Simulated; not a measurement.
# Sm2Ni2Ge2H2, r2SCAN +U: a self-consistent calculation at fixed positions

Program: an electronic-structure code (development build), plane waves with its own PAW datasets. The cell is a known structure type with other elements put in, at an estimated volume. It was generated, and needn't be a real material.

## Input

Lengths are in Å, energies in eV and positions fractional. Keys for the starting density, mixing and convergence are left out.

```yaml
crystal:
  lattice:
    - [4.07664496, 0.0, 0.0]
    - [0.0, 4.07664496, 0.0]
    - [0.0, 0.0, 7.90630643]
  atoms:
    - { symbol: Sm, position: [0.25, 0.25, 0.1507], spin: 5.0 }
    - { symbol: Sm, position: [0.75, 0.75, 0.8493], spin: 5.0 }
    - { symbol: Ni, position: [0.75, 0.25, 0.5], spin: 2.0 }
    - { symbol: Ni, position: [0.25, 0.75, 0.5], spin: 2.0 }
    - { symbol: Ge, position: [0.25, 0.25, 0.6605], spin: 0.0 }
    - { symbol: Ge, position: [0.75, 0.75, 0.3395], spin: 0.0 }
    - { symbol: H, position: [0.75, 0.25, 0.0], spin: 0.0 }
    - { symbol: H, position: [0.25, 0.75, 0.0], spin: 0.0 }
kpoints:
  mp_grid: { grid: [5, 5, 3], shift: [0.0, 0.0, 0.0] }
magnetization:
  spin_polarized: true
scf:
  occupations: { method: fermi_dirac, width: 0.1216 }
hamiltonian:
  pseudopotentials: { kind: paw }
  xc: r2scan
  hubbard:
    projectors: atomic
    sites: [{ species: Sm, l: f, u: 3.59, j: 0.97 }]
basis:
  ecutwfc: 500
```

## Result

- Free energy: -36850.4512 eV per cell, -4606.3064 eV per atom (its zero depends on the PAW datasets)
- Energy extrapolated to zero smearing: -36850.3429 eV per cell
- Valence electrons: 98
- k-points at the start of the run: 38 (the crystal's symmetry wasn't imposed)
- Spin: collinear, with every site's spin moment under 0.01 μB

Electrons near each atom are the smooth valence density's integral over a sphere (radii in Å: Sm 1.40, Ni 1.38, Ge 1.40, H 0.66). The spheres may overlap, only waves up to 11 Å⁻¹ are summed, and the values aren't ionic charges.

| Atom | Electrons |
|---|---|
| Sm 1 | 13.79 |
| Sm 2 | 13.79 |
| Ni 3 | 17.64 |
| Ni 4 | 17.64 |
| Ge 5 | 13.08 |
| Ge 6 | 13.08 |
| H 7 | 0.70 |
| H 8 | 0.70 |

Long-wave Fourier components of the smooth valence density, as its integral over the cell times exp(-iG·r), in electrons:

| h k l | d, Å | Re | Im |
|---|---|---|---|
| 0 0 1 | 7.906 | -29.7 | 0.00 |
| 0 0 2 | 3.953 | 15.6 | 0.00 |
| 0 1 1 | 3.623 | 1.36 | 0.00 |
| 0 1 -1 | 3.623 | -1.36 | 0.00 |
| 1 0 1 | 3.623 | 1.37 | 0.00 |
| 1 0 -1 | 3.623 | -1.37 | 0.00 |
| 1 1 0 | 2.883 | -7.61 | 0.00 |
| 1 -1 0 | 2.883 | 7.61 | 0.00 |
| 0 1 2 | 2.838 | -32.7 | 0.00 |
| 0 1 -2 | 2.838 | 32.7 | 0.00 |
| 1 0 2 | 2.838 | -32.7 | 0.00 |
| 1 0 -2 | 2.838 | 32.7 | 0.00 |
| 1 1 1 | 2.708 | -24.0 | 0.00 |
| 1 1 -1 | 2.708 | -24.0 | 0.00 |

This state isn't known to be the ground state. An open f shell has many self-consistent states, and a run often ends in a higher one.
